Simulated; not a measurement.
# Ga4S4, r2SCAN: a self-consistent calculation at fixed positions

Program: an electronic-structure code (development build), plane waves with its own PAW datasets. The cell is a known structure type with other elements put in, then strained and with its atoms displaced. It was generated, and needn't be a real material.

## Input

Lengths are in Å, energies in eV and positions fractional. Keys for the starting density, mixing and convergence are left out.

```yaml
crystal:
  lattice:
    - [4.222643, 0.009527, 0.026008]
    - [0.008309, 3.700949, -0.04087]
    - [0.06407, -0.115441, 10.368441]
  atoms:
    - { symbol: Ga, position: [0.097579, 0.262456, 0.880857] }
    - { symbol: Ga, position: [0.391892, 0.260681, 0.374182] }
    - { symbol: Ga, position: [0.6114, 0.773587, 0.619337] }
    - { symbol: Ga, position: [0.879391, 0.7581, 0.128181] }
    - { symbol: S, position: [0.517381, 0.266564, 0.149306] }
    - { symbol: S, position: [0.988958, 0.257293, 0.650716] }
    - { symbol: S, position: [0.993088, 0.744558, 0.352919] }
    - { symbol: S, position: [0.521331, 0.746995, 0.849123] }
kpoints:
  mp_grid: { grid: [4, 5, 2], shift: [0.5, 0.0, 0.0] }
magnetization:
  spin_polarized: false
scf:
  occupations: { method: fermi_dirac }
  lower_state_search: "off"
hamiltonian:
  pseudopotentials: { kind: paw }
  xc: r2scan
basis:
  ecutwfc: 500
```

## Result

- Free energy: -18786.3841 eV per cell, -2348.2980 eV per atom (its zero depends on the PAW datasets)
- Energy extrapolated to zero smearing: -18786.3248 eV per cell
- Valence electrons: 76
- k-points at the start of the run: 20
- Spin: not polarised

Electrons near each atom are the smooth valence density's integral over a sphere (radii in Å: Ga 1.40, S 1.32). The spheres may overlap, only waves up to 11 Å⁻¹ are summed, and the values aren't ionic charges.

| Atom | Electrons |
|---|---|
| Ga 1 | 11.73 |
| Ga 2 | 11.82 |
| Ga 3 | 11.82 |
| Ga 4 | 11.91 |
| S 5 | 5.36 |
| S 6 | 5.31 |
| S 7 | 5.32 |
| S 8 | 5.27 |

Long-wave Fourier components of the smooth valence density, as the integral over the cell of the density times exp(-iG·r), in electrons:

| h k l | d, Å | Re | Im |
|---|---|---|---|
| 0 0 1 | 10.366 | -0.19 | -0.74 |
| 0 0 2 | 5.183 | -4.40 | 0.06 |
| 1 0 0 | 4.222 | 0.06 | 2.75 |
| 1 0 1 | 3.928 | 13.7 | 1.20 |
| 1 0 -1 | 3.894 | 14.0 | -0.13 |
| 0 1 0 | 3.700 | -0.19 | -0.08 |
| 0 1 -1 | 3.510 | -1.02 | -1.42 |
| 0 1 1 | 3.461 | -0.76 | 0.11 |
| 0 0 3 | 3.455 | -0.31 | 1.64 |
| 1 0 2 | 3.294 | 23.9 | 0.21 |
| 1 0 -2 | 3.254 | -23.9 | -1.28 |
| 0 1 -2 | 3.044 | -25.7 | 2.62 |
| 0 1 2 | 2.980 | 26.0 | -3.09 |
| 1 1 0 | 2.789 | -22.5 | 1.25 |

This state isn't known to be the ground state.
